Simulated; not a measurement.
# Rh3, PBE: a self-consistent calculation at fixed positions

Program: an electronic-structure code (development build), plane waves with its own PAW datasets. The cell is a crystal's, with a point defect. It was generated, and needn't be a real material.

## Input

Lengths are in Å, energies in eV and positions fractional. Keys for the starting density, mixing and convergence are left out.

```yaml
crystal:
  lattice:
    - [4.158121, 4.5e-05, -5.1e-05]
    - [4.5e-05, 4.155809, 0.000278]
    - [-5.1e-05, 0.000278, 4.157631]
  atoms:
    - { symbol: Rh, position: [0.967526, 0.505009, 0.488181] }
    - { symbol: Rh, position: [0.473327, 0.987228, 0.509939] }
    - { symbol: Rh, position: [0.491432, 0.505254, 0.008573] }
kpoints:
  mp_grid: { grid: [4, 4, 4], shift: [0.5, 0.5, 0.5] }
magnetization:
  spin_polarized: false
scf:
  occupations: { method: fermi_dirac }
  lower_state_search: "off"
hamiltonian:
  pseudopotentials: { kind: paw }
  xc: pbe
basis:
  ecutwfc: 420
```

## Result

- Free energy: -19204.2490 eV per cell, -6401.4163 eV per atom (its zero depends on the PAW datasets)
- Energy extrapolated to zero smearing: -19204.1094 eV per cell
- Valence electrons: 51
- k-points at the start of the run: 32
- Spin: not polarised

Electrons near each atom are the smooth valence density's integral over a sphere (radii in Å: Rh 1.40). The spheres may overlap, only waves up to 11 Å⁻¹ are summed, and the values aren't ionic charges.

| Atom | Electrons |
|---|---|
| Rh 1 | 15.77 |
| Rh 2 | 15.77 |
| Rh 3 | 15.77 |

Long-wave Fourier components of the smooth valence density, as its integral over the cell times exp(-iG·r), in electrons:

| h k l | d, Å | Re | Im |
|---|---|---|---|
| 1 0 0 | 4.158 | -13.1 | -0.21 |
| 0 0 1 | 4.158 | -13.0 | -0.87 |
| 0 1 0 | 4.156 | -13.1 | 1.92 |
| 1 0 -1 | 2.940 | -10.5 | -0.09 |
| 1 0 1 | 2.940 | -10.0 | -1.77 |
| 1 1 0 | 2.939 | -9.91 | -4.16 |
| 0 1 1 | 2.939 | -10.4 | 1.16 |
| 1 -1 0 | 2.939 | -10.1 | -2.44 |
| 0 1 -1 | 2.939 | -10.3 | -2.83 |
| 1 -1 -1 | 2.400 | 25.3 | 3.84 |
| 1 1 1 | 2.400 | 25.2 | 3.37 |
| 1 1 -1 | 2.400 | 25.1 | 4.06 |
| 1 -1 1 | 2.400 | 25.2 | 3.10 |
| 2 0 0 | 2.079 | 20.3 | 5.93 |

This state isn't known to be the ground state.
